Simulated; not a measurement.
# CoCl6C6H3, PBE: a self-consistent calculation at fixed positions

Program: an electronic-structure code (development build), plane waves with its own PAW datasets. The cell is a known structure type with other elements put in, then strained and with its atoms displaced. It was generated, and needn't be a real material.

## Input

Lengths are in Å, energies in eV and positions fractional. Keys for the starting density, mixing and convergence are left out.

```yaml
crystal:
  lattice:
    - [8.131306, -0.009852, 0.027631]
    - [-4.074185, 6.767814, -0.072989]
    - [0.024645, -0.060941, 7.135534]
  atoms:
    - { symbol: Co, position: [0.997573, 0.996963, 0.996485] }
    - { symbol: Cl, position: [0.373524, 0.995854, 0.313258] }
    - { symbol: Cl, position: [0.000917, 0.386674, 0.32435] }
    - { symbol: Cl, position: [0.625097, 0.625364, 0.32964] }
    - { symbol: Cl, position: [0.992004, 0.616487, 0.676862] }
    - { symbol: Cl, position: [0.620378, 0.998976, 0.674575] }
    - { symbol: Cl, position: [0.380754, 0.382212, 0.669829] }
    - { symbol: C, position: [0.239666, 0.992837, 0.200524] }
    - { symbol: C, position: [0.991196, 0.236726, 0.193079] }
    - { symbol: C, position: [0.760098, 0.755006, 0.191439] }
    - { symbol: C, position: [0.008618, 0.770748, 0.804261] }
    - { symbol: C, position: [0.768908, 0.009626, 0.814694] }
    - { symbol: C, position: [0.236843, 0.239121, 0.804074] }
    - { symbol: H, position: [0.505715, 0.002182, 0.500734] }
    - { symbol: H, position: [0.000688, 0.498052, 0.488985] }
    - { symbol: H, position: [0.49522, 0.500586, 0.494129] }
kpoints:
  mp_grid: { grid: [3, 3, 3], shift: [0.5, 0.5, 0.5] }
magnetization:
  spin_polarized: false
scf:
  occupations: { method: fermi_dirac }
  lower_state_search: "off"
hamiltonian:
  pseudopotentials: { kind: paw }
  xc: pbe
basis:
  ecutwfc: 420
```

## Result

- Free energy: -13115.8995 eV per cell, -819.7437 eV per atom (its zero depends on the PAW datasets)
- Energy extrapolated to zero smearing: -13115.5076 eV per cell
- Valence electrons: 86
- k-points at the start of the run: 14
- Spin: not polarised

Electrons near each atom are the smooth valence density's integral over a sphere (radii in Å: Co 1.39, Cl 1.28, C 1.06, H 0.66). The spheres may overlap, only waves up to 11 Å⁻¹ are summed, and the values aren't ionic charges.

| Atom | Electrons |
|---|---|
| Co 1 | 16.05 |
| Cl 2 | 7.09 |
| Cl 3 | 6.98 |
| Cl 4 | 6.96 |
| Cl 5 | 6.89 |
| Cl 6 | 6.76 |
| Cl 7 | 6.86 |
| C 8 | 4.33 |
| C 9 | 3.98 |
| C 10 | 4.03 |
| C 11 | 4.03 |
| C 12 | 3.78 |
| C 13 | 3.91 |
| H 14 | 0.71 |
| H 15 | 0.77 |
| H 16 | 0.75 |

Long-wave Fourier components of the smooth valence density, as its integral over the cell times exp(-iG·r), in electrons:

| h k l | d, Å | Re | Im |
|---|---|---|---|
| 0 0 1 | 7.135 | 4.59 | 0.06 |
| 1 -1 0 | 6.976 | 17.6 | -0.26 |
| 1 0 0 | 6.961 | 18.3 | 0.52 |
| 0 1 0 | 6.762 | 17.7 | 0.68 |
| 1 -1 1 | 5.025 | 19.7 | 0.86 |
| 1 0 -1 | 4.990 | 20.9 | -0.10 |
| 1 0 1 | 4.975 | 20.5 | 0.55 |
| 1 -1 -1 | 4.952 | 20.3 | -0.90 |
| 0 1 -1 | 4.951 | 20.7 | -0.17 |
| 0 1 1 | 4.866 | 21.7 | 0.48 |
| 2 -1 0 | 4.066 | -4.79 | 0.00 |
| 1 -2 0 | 3.947 | -4.57 | -0.75 |
| 1 1 0 | 3.939 | -3.63 | -0.05 |
| 0 0 2 | 3.567 | -11.2 | 0.49 |

This state isn't known to be the ground state.
